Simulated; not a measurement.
# La4Se3O4, PBE: a self-consistent calculation at fixed positions

Program: an electronic-structure code (development build), plane waves with its own PAW datasets. The cell is strained, with displaced atoms. It was generated, and needn't be a real material.

## Input

Lengths are in Å, energies in eV and positions fractional. Keys for the starting density, mixing and convergence are left out.

```yaml
crystal:
  lattice:
    - [-8.575921, -0.016742, -0.051516]
    - [-0.00799, -4.130406, -0.001144]
    - [0.04352, 2.067042, 6.593693]
  atoms:
    - { symbol: La, position: [0.992178, 0.012644, 0.01891] }
    - { symbol: La, position: [0.500673, 0.989048, 0.025857] }
    - { symbol: La, position: [0.747479, 0.660966, 0.366245] }
    - { symbol: La, position: [0.247808, 0.649176, 0.359124] }
    - { symbol: Se, position: [0.644527, 0.346798, 0.724577] }
    - { symbol: Se, position: [0.363805, 0.314178, 0.695493] }
    - { symbol: Se, position: [0.987594, 0.332893, 0.637025] }
    - { symbol: O, position: [0.751428, 0.083576, 0.182331] }
    - { symbol: O, position: [0.230564, 0.141625, 0.184459] }
    - { symbol: O, position: [0.995807, 0.608411, 0.193388] }
    - { symbol: O, position: [0.489624, 0.602302, 0.247488] }
kpoints:
  mp_grid: { grid: [2, 5, 3], shift: [0.5, 0.5, 0.0] }
magnetization:
  spin_polarized: false
scf:
  occupations: { method: cold, width: 0.0572 }
  lower_state_search: "off"
hamiltonian:
  pseudopotentials: { kind: paw }
  xc: pbe
basis:
  ecutwfc: 420
```

## Result

- Free energy: -43697.9560 eV per cell, -3972.5415 eV per atom (its zero depends on the PAW datasets)
- Energy extrapolated to zero smearing: -43697.9560 eV per cell
- Valence electrons: 116
- k-points at the start of the run: 15
- Spin: not polarised

Electrons near each atom are the smooth valence density's integral over a sphere (radii in Å: La 1.40, Se 1.40, O 0.95). The spheres may overlap, only waves up to 11 Å⁻¹ are summed, and the values aren't ionic charges.

| Atom | Electrons |
|---|---|
| La 1 | 8.30 |
| La 2 | 8.22 |
| La 3 | 8.27 |
| La 4 | 8.47 |
| Se 5 | 15.07 |
| Se 6 | 15.07 |
| Se 7 | 14.98 |
| O 8 | 5.71 |
| O 9 | 5.75 |
| O 10 | 5.70 |
| O 11 | 5.71 |

Long-wave Fourier components of the smooth valence density, as the integral over the cell of the density times exp(-iG·r), in electrons:

| h k l | d, Å | Re | Im |
|---|---|---|---|
| 1 0 0 | 8.575 | -3.26 | 1.97 |
| 0 0 1 | 6.593 | -4.31 | 2.32 |
| 1 0 -1 | 5.257 | -0.32 | 7.89 |
| 1 0 1 | 5.197 | -4.63 | -5.11 |
| 2 0 0 | 4.288 | 8.08 | 2.32 |
| 0 1 -1 | 3.942 | -12.6 | 17.2 |
| 0 1 0 | 3.941 | -13.9 | -23.6 |
| 2 0 -1 | 3.614 | 9.85 | -13.7 |
| 1 1 -1 | 3.592 | 3.42 | 0.56 |
| 1 1 0 | 3.581 | 0.66 | 1.43 |
| 1 -1 0 | 3.581 | 3.04 | -2.09 |
| 2 0 1 | 3.575 | 6.74 | 7.37 |
| 1 -1 1 | 3.572 | 9.82 | -2.45 |
| 0 0 2 | 3.296 | -29.0 | -26.1 |

This state isn't known to be the ground state.
